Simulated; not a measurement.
# V2O8Tm2, PBE: a self-consistent calculation at fixed positions

Program: an electronic-structure code (development build), plane waves with its own PAW datasets. The cell is disordered. It was generated, and needn't be a real material.

## Input

Lengths are in Å, energies in eV and positions fractional. Keys for the starting density, mixing and convergence are left out.

```yaml
crystal:
  lattice:
    - [5.718371, 0.154392, 1.53186]
    - [-0.97714, 5.09016, -0.419342]
    - [-1.891409, 0.272791, 5.138673]
  atoms:
    - { symbol: V, position: [0.545509, 0.401583, 0.795806] }
    - { symbol: V, position: [0.050088, 0.266535, 0.717496] }
    - { symbol: O, position: [0.914531, 0.819571, 0.916956] }
    - { symbol: O, position: [0.234228, 0.458249, 0.063146] }
    - { symbol: O, position: [0.737395, 0.90412, 0.659336] }
    - { symbol: O, position: [0.084599, 0.161872, 0.234887] }
    - { symbol: O, position: [0.86882, 0.62814, 0.625121] }
    - { symbol: O, position: [0.934574, 0.498831, 0.010075] }
    - { symbol: O, position: [0.312886, 0.4196, 0.37263] }
    - { symbol: O, position: [0.374966, 0.909538, 0.059149] }
    - { symbol: Tm, position: [0.677412, 0.233517, 0.30514] }
    - { symbol: Tm, position: [0.290957, 0.833279, 0.594477] }
kpoints:
  mp_grid: { grid: [3, 4, 4], shift: [0.0, 0.0, 0.0] }
magnetization:
  spin_polarized: false
scf:
  occupations: { method: fermi_dirac }
  lower_state_search: "off"
hamiltonian:
  pseudopotentials: { kind: paw }
  xc: pbe
basis:
  ecutwfc: 420
```

## Result

- Free energy: -36166.2513 eV per cell, -3013.8543 eV per atom (its zero depends on the PAW datasets)
- Energy extrapolated to zero smearing: -36165.7575 eV per cell
- Valence electrons: 120
- k-points at the start of the run: 26
- Spin: not polarised

Electrons near each atom are the smooth valence density's integral over a sphere (radii in Å: V 1.40, O 0.95, Tm 1.40). The spheres may overlap, only waves up to 11 Å⁻¹ are summed, and the values aren't ionic charges.

| Atom | Electrons |
|---|---|
| V 1 | 11.70 |
| V 2 | 11.75 |
| O 3 | 5.32 |
| O 4 | 5.37 |
| O 5 | 5.45 |
| O 6 | 5.35 |
| O 7 | 5.49 |
| O 8 | 5.43 |
| O 9 | 5.44 |
| O 10 | 5.37 |
| Tm 11 | 20.79 |
| Tm 12 | 20.76 |

Long-wave Fourier components of the smooth valence density, as its integral over the cell times exp(-iG·r), in electrons:

| h k l | d, Å | Re | Im |
|---|---|---|---|
| 1 0 0 | 5.808 | -1.87 | -4.53 |
| 0 0 1 | 5.459 | -12.1 | 11.0 |
| 0 1 0 | 5.117 | -2.87 | -13.4 |
| 1 -1 0 | 4.221 | -20.2 | -5.43 |
| 1 0 -1 | 4.156 | -1.56 | -2.82 |
| 1 0 1 | 3.821 | 14.9 | 11.0 |
| 0 1 1 | 3.776 | -32.5 | -6.01 |
| 0 1 -1 | 3.692 | 13.0 | -1.72 |
| 1 1 0 | 3.545 | 15.9 | -2.33 |
| 1 -1 -1 | 3.476 | 9.98 | -11.6 |
| 1 -1 1 | 3.218 | 13.2 | 11.8 |
| 1 1 -1 | 3.023 | -25.2 | 11.4 |
| 1 1 1 | 2.926 | -0.18 | -1.44 |
| 2 0 0 | 2.904 | -14.4 | -0.33 |

This state isn't known to be the ground state.
